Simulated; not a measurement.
# O2Br3Li7, r2SCAN: a self-consistent calculation at fixed positions

Program: an electronic-structure code (development build), plane waves with its own PAW datasets. The cell is disordered. It was generated, and needn't be a real material.

## Input

Lengths are in Å, energies in eV and positions fractional. Keys for the starting density, mixing and convergence are left out.

```yaml
crystal:
  lattice:
    - [5.681273, 0.455663, -0.689816]
    - [-0.152939, 5.218095, -0.674811]
    - [0.709532, -0.427421, 5.976471]
  atoms:
    - { symbol: O, position: [0.022407, 0.398762, 0.642169] }
    - { symbol: O, position: [0.440956, 0.881511, 0.322474] }
    - { symbol: Br, position: [0.017812, 0.630035, 0.98328] }
    - { symbol: Br, position: [0.062019, 0.99351, 0.31816] }
    - { symbol: Li, position: [0.69836, 0.011683, 0.068811] }
    - { symbol: Li, position: [0.389245, 0.305557, 0.336477] }
    - { symbol: Li, position: [0.53419, 0.554908, 0.03674] }
    - { symbol: Li, position: [0.087278, 0.134091, 0.906214] }
    - { symbol: Li, position: [0.712965, 0.681762, 0.678845] }
    - { symbol: Br, position: [0.864124, 0.428281, 0.293346] }
    - { symbol: Li, position: [0.517632, 0.150538, 0.707035] }
    - { symbol: Li, position: [0.26413, 0.747477, 0.601318] }
kpoints:
  mp_grid: { grid: [3, 4, 3], shift: [0.0, 0.0, 0.5] }
magnetization:
  spin_polarized: false
scf:
  occupations: { method: fermi_dirac }
  lower_state_search: "off"
hamiltonian:
  pseudopotentials: { kind: paw }
  xc: r2scan
basis:
  ecutwfc: 500
```

## Result

- Free energy: -10948.4122 eV per cell, -912.3677 eV per atom (its zero depends on the PAW datasets)
- Energy extrapolated to zero smearing: -10948.3574 eV per cell
- Valence electrons: 54
- k-points at the start of the run: 19
- Spin: not polarised

Electrons near each atom are the smooth valence density's integral over a sphere (radii in Å: O 0.95, Br 1.40, Li 1.40). The spheres may overlap, only waves up to 11 Å⁻¹ are summed, and the values aren't ionic charges.

| Atom | Electrons |
|---|---|
| O 1 | 5.52 |
| O 2 | 5.53 |
| Br 3 | 6.31 |
| Br 4 | 6.33 |
| Li 5 | 2.85 |
| Li 6 | 2.60 |
| Li 7 | 2.72 |
| Li 8 | 2.63 |
| Li 9 | 2.76 |
| Br 10 | 6.37 |
| Li 11 | 2.56 |
| Li 12 | 2.69 |

Long-wave Fourier components of the smooth valence density, as its integral over the cell times exp(-iG·r), in electrons:

| h k l | d, Å | Re | Im |
|---|---|---|---|
| 0 0 1 | 5.911 | -2.57 | -6.80 |
| 1 0 0 | 5.729 | 8.01 | -1.07 |
| 0 1 0 | 5.146 | -2.00 | 1.52 |
| 0 1 -1 | 4.335 | -2.76 | 8.29 |
| 1 0 1 | 4.124 | 1.54 | 6.37 |
| 1 0 -1 | 4.104 | 0.92 | 0.45 |
| 1 1 0 | 3.958 | -6.24 | -8.24 |
| 1 -1 0 | 3.710 | -7.96 | -0.22 |
| 1 1 -1 | 3.545 | 5.89 | 10.7 |
| 0 1 1 | 3.545 | 0.98 | -4.03 |
| 1 -1 1 | 3.375 | 1.75 | -0.94 |
| 1 1 1 | 3.081 | -1.64 | 1.38 |
| 0 0 2 | 2.955 | -4.74 | 0.48 |
| 1 -1 -1 | 2.952 | 5.80 | -0.77 |

This state isn't known to be the ground state.
